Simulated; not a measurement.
# H3Sn2Ga2Ca2, RPBE with spin-orbit coupling: a self-consistent calculation at fixed positions

Program: an electronic-structure code (development build), plane waves with its own PAW datasets. The cell is a crystal's, with a point defect. It was generated, and needn't be a real material.

## Input

Lengths are in Å, energies in eV and positions fractional. Keys for the starting density, mixing and convergence are left out.

```yaml
crystal:
  lattice:
    - [6.700171, 3.656984, 0.011291]
    - [-2.220773, 3.635131, 0.047332]
    - [-0.020415, 0.05013, 5.153409]
  atoms:
    - { symbol: H, position: [0.359041, 0.99585, 0.974273] }
    - { symbol: H, position: [0.839552, 0.490452, 0.96727] }
    - { symbol: Sn, position: [0.17046, 0.510412, 0.459592] }
    - { symbol: Sn, position: [0.648007, 0.93248, 0.420217] }
    - { symbol: Ga, position: [0.338723, 0.029346, 0.668639] }
    - { symbol: Ga, position: [0.852782, 0.492912, 0.618203] }
    - { symbol: Ca, position: [0.98017, 0.995164, 0.976977] }
    - { symbol: Ca, position: [0.50068, 0.469787, 0.00407] }
    - { symbol: H, position: [0.979147, 0.139039, 0.551433] }
kpoints:
  mp_grid: { grid: [3, 4, 4], shift: [0.0, 0.0, 0.5] }
magnetization:
  noncollinear: true
  spin_orbit: true
scf:
  occupations: { method: fermi_dirac }
hamiltonian:
  pseudopotentials: { kind: paw_fr }
  xc: rpbe
basis:
  ecutwfc: 420
```

## Result

- Free energy: -23338.0699 eV per cell, -2593.1189 eV per atom (its zero depends on the PAW datasets)
- Energy extrapolated to zero smearing: -23338.0297 eV per cell
- Valence electrons: 77
- k-points at the start of the run: 24
- Spin: spinor wavefunctions, with every site's spin moment under 0.01 μB

Electrons near each atom are the smooth valence density's integral over a sphere (radii in Å: H 0.66, Sn 1.40, Ga 1.40, Ca 1.40). The spheres may overlap, only waves up to 11 Å⁻¹ are summed, and the values aren't ionic charges.

| Atom | Electrons |
|---|---|
| H 1 | 0.70 |
| H 2 | 0.66 |
| Sn 3 | 12.38 |
| Sn 4 | 12.31 |
| Ga 5 | 12.29 |
| Ga 6 | 12.20 |
| Ca 7 | 8.42 |
| Ca 8 | 8.42 |
| H 9 | 0.64 |

Long-wave Fourier components of the smooth valence density, as its integral over the cell times exp(-iG·r), in electrons:

| h k l | d, Å | Re | Im |
|---|---|---|---|
| 1 0 0 | 7.624 | 0.12 | -0.25 |
| 0 0 1 | 5.152 | -18.5 | 10.7 |
| 1 0 1 | 4.276 | 1.36 | 3.23 |
| 1 0 -1 | 4.262 | -5.99 | -2.08 |
| 0 1 0 | 4.254 | -0.37 | 0.80 |
| 2 0 0 | 3.812 | -2.07 | 4.65 |
| 1 -1 0 | 3.795 | -5.04 | -0.81 |
| 1 1 0 | 3.640 | -12.4 | -1.97 |
| 0 1 1 | 3.316 | 7.36 | -1.79 |
| 0 1 -1 | 3.246 | -0.36 | -4.30 |
| 1 -1 -1 | 3.081 | 3.86 | -2.50 |
| 2 0 1 | 3.070 | 1.01 | 3.62 |
| 2 0 -1 | 3.059 | 39.5 | 7.78 |
| 1 -1 1 | 3.030 | 39.2 | -10.7 |

This state isn't known to be the ground state.
